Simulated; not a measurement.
# Zr2CdSnTe4, PBE: a self-consistent calculation at fixed positions

Program: an electronic-structure code (development build), plane waves with its own PAW datasets. The cell is a known structure type with other elements put in, at an estimated volume. It was generated, and needn't be a real material.

## Input

Lengths are in Å, energies in eV and positions fractional. Keys for the starting density, mixing and convergence are left out.

```yaml
crystal:
  lattice:
    - [-4.115671, 4.115671, 3.525603]
    - [4.115671, -4.115671, 3.525603]
    - [4.115671, 4.115671, -3.525603]
  atoms:
    - { symbol: Zr, position: [0.5, 0.0, 0.5] }
    - { symbol: Zr, position: [0.0, 0.5, 0.5] }
    - { symbol: Cd, position: [0.5, 0.5, 0.0] }
    - { symbol: Sn, position: [0.0, 0.0, 0.0] }
    - { symbol: Te, position: [0.42166, 0.42166, 0.36418] }
    - { symbol: Te, position: [0.57834, 0.94252, 0.0] }
    - { symbol: Te, position: [0.05748, 0.05748, 0.63582] }
    - { symbol: Te, position: [0.94252, 0.57834, 0.0] }
kpoints:
  mp_grid: { grid: [4, 4, 3], shift: [0.5, 0.5, 0.5] }
magnetization:
  spin_polarized: false
scf:
  occupations: { method: fermi_dirac }
  lower_state_search: "off"
hamiltonian:
  pseudopotentials: { kind: paw }
  xc: pbe
basis:
  ecutwfc: 420
```

## Result

- Free energy: -50565.0700 eV per cell, -6320.6338 eV per atom (its zero depends on the PAW datasets)
- Energy extrapolated to zero smearing: -50564.8973 eV per cell
- Valence electrons: 122
- k-points at the start of the run: 16
- Spin: not polarised

Electrons near each atom are the smooth valence density's integral over a sphere (radii in Å: Zr 1.40, Cd 1.40, Sn 1.40, Te 1.40). The spheres may overlap, only waves up to 11 Å⁻¹ are summed, and the values aren't ionic charges.

| Atom | Electrons |
|---|---|
| Zr 1 | 9.73 |
| Zr 2 | 9.73 |
| Cd 3 | 18.80 |
| Sn 4 | 12.41 |
| Te 5 | 14.12 |
| Te 6 | 14.12 |
| Te 7 | 14.12 |
| Te 8 | 14.12 |

Long-wave Fourier components of the smooth valence density, as its integral over the cell times exp(-iG·r), in electrons:

| h k l | d, Å | Re | Im |
|---|---|---|---|
| 1 -1 0 | 5.820 | 19.6 | 0.00 |
| 0 0 1 | 5.820 | 19.6 | 0.00 |
| 1 0 -1 | 5.355 | -4.50 | 0.00 |
| 0 1 0 | 5.355 | -4.49 | 0.00 |
| 0 1 -1 | 5.355 | -4.50 | 0.00 |
| 1 0 0 | 5.355 | -4.49 | 0.00 |
| 1 -1 1 | 4.116 | 10.9 | 0.00 |
| 1 -1 -1 | 4.116 | 10.9 | 0.00 |
| 1 1 -1 | 3.526 | -4.71 | 0.00 |
| 2 -1 -1 | 3.263 | -6.21 | -27.6 |
| 0 1 1 | 3.263 | -6.21 | 27.6 |
| 0 1 -2 | 3.263 | -6.21 | 27.6 |
| 1 0 1 | 3.263 | -6.21 | 27.6 |
| 1 0 -2 | 3.263 | -6.21 | 27.6 |

This state isn't known to be the ground state.
